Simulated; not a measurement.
# Na2S4Sb2, PBE: a self-consistent calculation at fixed positions

Program: an electronic-structure code (development build), plane waves with its own PAW datasets. The cell is strained, with displaced atoms. It was generated, and needn't be a real material.

## Input

Lengths are in Å, energies in eV and positions fractional. Keys for the starting density, mixing and convergence are left out.

```yaml
crystal:
  lattice:
    - [5.906165, -0.002951, 0.028718]
    - [-0.010165, 6.082917, 0.018731]
    - [-2.727571, -2.826918, 5.877497]
  atoms:
    - { symbol: Na, position: [0.354968, 0.633625, 0.729912] }
    - { symbol: Na, position: [0.630676, 0.349521, 0.234839] }
    - { symbol: S, position: [0.278695, 0.114899, 0.722491] }
    - { symbol: S, position: [0.66169, 0.855474, 0.267149] }
    - { symbol: Sb, position: [0.081277, 0.899889, 0.23501] }
    - { symbol: Sb, position: [0.893076, 0.106293, 0.747176] }
    - { symbol: S, position: [0.12297, 0.299108, 0.258954] }
    - { symbol: S, position: [0.879767, 0.681526, 0.755061] }
kpoints:
  mp_grid: { grid: [4, 4, 3], shift: [0.0, 0.0, 0.0] }
magnetization:
  spin_polarized: false
scf:
  occupations: { method: cold, width: 0.2785 }
  lower_state_search: "off"
hamiltonian:
  pseudopotentials: { kind: paw }
  xc: pbe
basis:
  ecutwfc: 420
```

## Result

- Free energy: -19555.2240 eV per cell, -2444.4030 eV per atom (its zero depends on the PAW datasets)
- Energy extrapolated to zero smearing: -19555.2240 eV per cell
- Valence electrons: 72
- k-points at the start of the run: 26
- Spin: not polarised

Electrons near each atom are the smooth valence density's integral over a sphere (radii in Å: Na 1.40, S 1.32, Sb 1.40). The spheres may overlap, only waves up to 11 Å⁻¹ are summed, and the values aren't ionic charges.

| Atom | Electrons |
|---|---|
| Na 1 | 8.21 |
| Na 2 | 8.19 |
| S 3 | 5.34 |
| S 4 | 5.22 |
| Sb 5 | 12.95 |
| Sb 6 | 12.94 |
| S 7 | 5.33 |
| S 8 | 5.22 |

Long-wave Fourier components of the smooth valence density, as the integral over the cell of the density times exp(-iG·r), in electrons:

| h k l | d, Å | Re | Im |
|---|---|---|---|
| 0 0 1 | 5.899 | -0.79 | -0.03 |
| 0 1 0 | 5.492 | 12.7 | -0.48 |
| 1 0 0 | 5.369 | 13.5 | 0.46 |
| 0 1 -1 | 5.319 | -0.37 | 0.81 |
| 1 0 -1 | 5.191 | 0.71 | 0.09 |
| 1 -1 0 | 4.242 | 10.9 | 0.82 |
| 1 1 -1 | 4.226 | 0.56 | -0.17 |
| 1 1 0 | 3.533 | 21.7 | 0.55 |
| 1 -1 1 | 3.449 | -20.3 | -4.20 |
| 1 -1 -1 | 3.439 | 20.0 | -1.06 |
| 0 1 1 | 3.363 | -0.33 | -0.91 |
| 1 1 -2 | 3.345 | -21.1 | 4.80 |
| 1 0 1 | 3.338 | 2.21 | 1.84 |
| 0 1 -2 | 3.244 | -8.18 | 0.86 |

This state isn't known to be the ground state.
